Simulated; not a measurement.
# Si4N6Na2, PBE: a self-consistent calculation at fixed positions

Program: an electronic-structure code (development build), plane waves with its own PAW datasets. The cell is strained, with displaced atoms. It was generated, and needn't be a real material.

## Input

Lengths are in Å, energies in eV and positions fractional. Keys for the starting density, mixing and convergence are left out.

```yaml
crystal:
  lattice:
    - [4.865528, 2.828157, 0.002198]
    - [4.857099, -2.813652, 0.000952]
    - [-0.001623, -0.001105, -5.002472]
  atoms:
    - { symbol: Si, position: [0.015124, 0.321907, 0.992355] }
    - { symbol: Si, position: [0.983493, 0.683756, 0.503786] }
    - { symbol: Si, position: [0.677557, 0.978685, 0.994242] }
    - { symbol: Si, position: [0.327343, 0.014718, 0.498604] }
    - { symbol: "N", position: [0.080829, 0.374925, 0.624714] }
    - { symbol: "N", position: [0.923069, 0.62123, 0.123615] }
    - { symbol: "N", position: [0.623845, 0.928264, 0.618451] }
    - { symbol: "N", position: [0.365828, 0.072814, 0.12636] }
    - { symbol: "N", position: [0.192547, 0.81183, 0.527969] }
    - { symbol: "N", position: [0.808415, 0.193097, 0.028845] }
    - { symbol: Na, position: [0.338676, 0.657143, 0.031352] }
    - { symbol: Na, position: [0.662284, 0.344278, 0.527254] }
kpoints:
  mp_grid: { grid: [4, 4, 4], shift: [0.0, 0.5, 0.5] }
magnetization:
  spin_polarized: false
scf:
  occupations: { method: fermi_dirac }
  lower_state_search: "off"
hamiltonian:
  pseudopotentials: { kind: paw }
  xc: pbe
basis:
  ecutwfc: 420
```

## Result

- Free energy: -7829.9766 eV per cell, -652.4980 eV per atom (its zero depends on the PAW datasets)
- Energy extrapolated to zero smearing: -7829.9766 eV per cell
- Valence electrons: 64
- k-points at the start of the run: 32
- Spin: not polarised

Electrons near each atom are the smooth valence density's integral over a sphere (radii in Å: Si 1.40, N 1.02, Na 1.40). The spheres may overlap, only waves up to 11 Å⁻¹ are summed, and the values aren't ionic charges.

| Atom | Electrons |
|---|---|
| Si 1 | 5.49 |
| Si 2 | 5.30 |
| Si 3 | 5.08 |
| Si 4 | 5.54 |
| N 5 | 5.20 |
| N 6 | 5.19 |
| N 7 | 5.24 |
| N 8 | 5.17 |
| N 9 | 5.22 |
| N 10 | 5.19 |
| Na 11 | 8.38 |
| Na 12 | 8.37 |

Long-wave Fourier components of the smooth valence density, as the integral over the cell of the density times exp(-iG·r), in electrons:

| h k l | d, Å | Re | Im |
|---|---|---|---|
| 0 0 1 | 5.003 | -0.16 | -0.15 |
| 1 0 0 | 4.886 | -0.75 | -0.25 |
| 0 1 0 | 4.873 | -1.08 | -0.01 |
| 1 1 0 | 4.861 | 2.85 | -0.52 |
| 1 0 -1 | 3.497 | 2.61 | -3.91 |
| 1 0 1 | 3.494 | -1.95 | -3.66 |
| 0 1 1 | 3.491 | 2.05 | 3.56 |
| 0 1 -1 | 3.491 | -2.64 | 3.56 |
| 1 1 -1 | 3.487 | 0.42 | 0.25 |
| 1 1 1 | 3.485 | -0.23 | -0.18 |
| 1 -1 0 | 2.821 | -15.7 | -0.09 |
| 2 1 0 | 2.814 | -9.48 | 0.26 |
| 1 2 0 | 2.807 | -10.0 | -0.13 |
| 0 0 2 | 2.501 | 19.4 | -18.5 |

This state isn't known to be the ground state.
